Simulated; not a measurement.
# Os2Ga4, PBE: a self-consistent calculation at fixed positions

Program: an electronic-structure code (development build), plane waves with its own PAW datasets. The cell is strained, with displaced atoms. It was generated, and needn't be a real material.

## Input

Lengths are in Å, energies in eV and positions fractional. Keys for the starting density, mixing and convergence are left out.

```yaml
crystal:
  lattice:
    - [-0.02411, 4.800454, -0.015115]
    - [-0.01717, -2.414173, 4.386924]
    - [4.161, 2.379266, -0.035096]
  atoms:
    - { symbol: Os, position: [0.0357, 0.006707, 0.992573] }
    - { symbol: Os, position: [0.248252, 0.515193, 0.494859] }
    - { symbol: Ga, position: [0.667672, 0.994174, 0.645369] }
    - { symbol: Ga, position: [0.312344, 0.978551, 0.361316] }
    - { symbol: Ga, position: [0.583066, 0.492387, 0.854] }
    - { symbol: Ga, position: [0.938946, 0.489472, 0.135934] }
kpoints:
  mp_grid: { grid: [5, 4, 4], shift: [0.0, 0.0, 0.0] }
magnetization:
  spin_polarized: false
scf:
  occupations: { method: fermi_dirac }
  lower_state_search: "off"
hamiltonian:
  pseudopotentials: { kind: paw }
  xc: pbe
basis:
  ecutwfc: 420
```

## Result

- Free energy: -37901.6022 eV per cell, -6316.9337 eV per atom (its zero depends on the PAW datasets)
- Energy extrapolated to zero smearing: -37901.5987 eV per cell
- Valence electrons: 84
- k-points at the start of the run: 42
- Spin: not polarised

Electrons near each atom are the smooth valence density's integral over a sphere (radii in Å: Os 1.40, Ga 1.40). The spheres may overlap, only waves up to 11 Å⁻¹ are summed, and the values aren't ionic charges.

| Atom | Electrons |
|---|---|
| Os 1 | 14.95 |
| Os 2 | 14.96 |
| Ga 3 | 12.44 |
| Ga 4 | 12.48 |
| Ga 5 | 12.45 |
| Ga 6 | 12.42 |

Long-wave Fourier components of the smooth valence density, as its integral over the cell times exp(-iG·r), in electrons:

| h k l | d, Å | Re | Im |
|---|---|---|---|
| 0 1 0 | 4.379 | -0.02 | 1.27 |
| 0 0 1 | 4.173 | 0.10 | 0.87 |
| 1 0 0 | 3.773 | 2.67 | -5.30 |
| 1 -1 0 | 3.770 | -1.17 | 0.60 |
| 1 -1 1 | 3.763 | 5.67 | -3.50 |
| 1 0 1 | 3.728 | 1.47 | 0.21 |
| 0 1 -1 | 3.041 | -5.17 | -3.64 |
| 0 1 1 | 3.001 | -3.95 | -2.29 |
| 1 -2 1 | 2.400 | -1.04 | -0.08 |
| 2 -1 1 | 2.400 | -0.19 | -0.58 |
| 1 1 0 | 2.394 | 0.96 | -2.97 |
| 1 -2 0 | 2.392 | 1.18 | -0.24 |
| 1 1 1 | 2.373 | -1.18 | -2.75 |
| 1 0 -1 | 2.335 | 23.2 | 21.2 |

This state isn't known to be the ground state.
